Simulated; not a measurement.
# Co2Au2O8, r2SCAN: a self-consistent calculation at fixed positions

Program: an electronic-structure code (development build), plane waves with its own PAW datasets. The cell is a known structure type with other elements put in, at an estimated volume. It was generated, and needn't be a real material.

## Input

Lengths are in Å, energies in eV and positions fractional. Keys for the starting density, mixing and convergence are left out.

```yaml
crystal:
  lattice:
    - [0.0, 3.78220075, 0.0]
    - [6.11820629, -1.89109988, 0.0]
    - [1.98646766, 0.0, -6.26214917]
  atoms:
    - { symbol: Co, position: [0.1947, 0.3894, 0.1998] }
    - { symbol: Co, position: [0.8053, 0.6106, 0.8002] }
    - { symbol: Au, position: [0.1026, 0.2052, 0.7678] }
    - { symbol: Au, position: [0.8974, 0.7948, 0.2322] }
    - { symbol: O, position: [0.263, 0.526, 0.857] }
    - { symbol: O, position: [0.737, 0.474, 0.143] }
    - { symbol: O, position: [0.36, 0.72, 0.202] }
    - { symbol: O, position: [0.64, 0.28, 0.798] }
    - { symbol: O, position: [0.059, 0.118, 0.133] }
    - { symbol: O, position: [0.941, 0.882, 0.867] }
    - { symbol: O, position: [0.137, 0.274, 0.488] }
    - { symbol: O, position: [0.863, 0.726, 0.512] }
kpoints:
  mp_grid: { grid: [5, 3, 3], shift: [0.5, 0.5, 0.5] }
magnetization:
  spin_polarized: false
scf:
  occupations: { method: fermi_dirac }
  lower_state_search: "off"
hamiltonian:
  pseudopotentials: { kind: paw }
  xc: r2scan
basis:
  ecutwfc: 500
```

## Result

- Free energy: -41117.2761 eV per cell, -3426.4397 eV per atom (its zero depends on the PAW datasets)
- Energy extrapolated to zero smearing: -41117.1237 eV per cell
- Valence electrons: 120
- k-points at the start of the run: 23
- Spin: not polarised

Electrons near each atom are the smooth valence density's integral over a sphere (radii in Å: Co 1.39, Au 1.40, O 0.95). The spheres may overlap, only waves up to 11 Å⁻¹ are summed, and the values aren't ionic charges.

| Atom | Electrons |
|---|---|
| Co 1 | 17.45 |
| Co 2 | 17.45 |
| Au 3 | 18.73 |
| Au 4 | 18.73 |
| O 5 | 5.61 |
| O 6 | 5.61 |
| O 7 | 5.69 |
| O 8 | 5.69 |
| O 9 | 5.70 |
| O 10 | 5.70 |
| O 11 | 5.79 |
| O 12 | 5.79 |

Long-wave Fourier components of the smooth valence density, as its integral over the cell times exp(-iG·r), in electrons:

| h k l | d, Å | Re | Im |
|---|---|---|---|
| 0 0 1 | 6.262 | 19.9 | 0.00 |
| 0 1 0 | 5.832 | -21.0 | 0.00 |
| 0 1 1 | 5.107 | 7.65 | 0.00 |
| 0 1 -1 | 3.741 | -17.1 | 0.00 |
| 1 0 0 | 3.598 | 38.4 | 0.00 |
| 1 -1 0 | 3.598 | 38.4 | 0.00 |
| 1 0 1 | 3.253 | -8.67 | 0.00 |
| 1 -1 -1 | 3.253 | -8.67 | 0.00 |
| 0 1 2 | 3.190 | 5.07 | 0.00 |
| 0 0 2 | 3.131 | -44.7 | 0.00 |
| 0 2 1 | 3.015 | 39.0 | 0.00 |
| 1 0 -1 | 3.001 | 13.2 | 0.00 |
| 1 -1 1 | 3.001 | 13.2 | 0.00 |
| 0 2 0 | 2.916 | -22.0 | 0.00 |

This state isn't known to be the ground state.
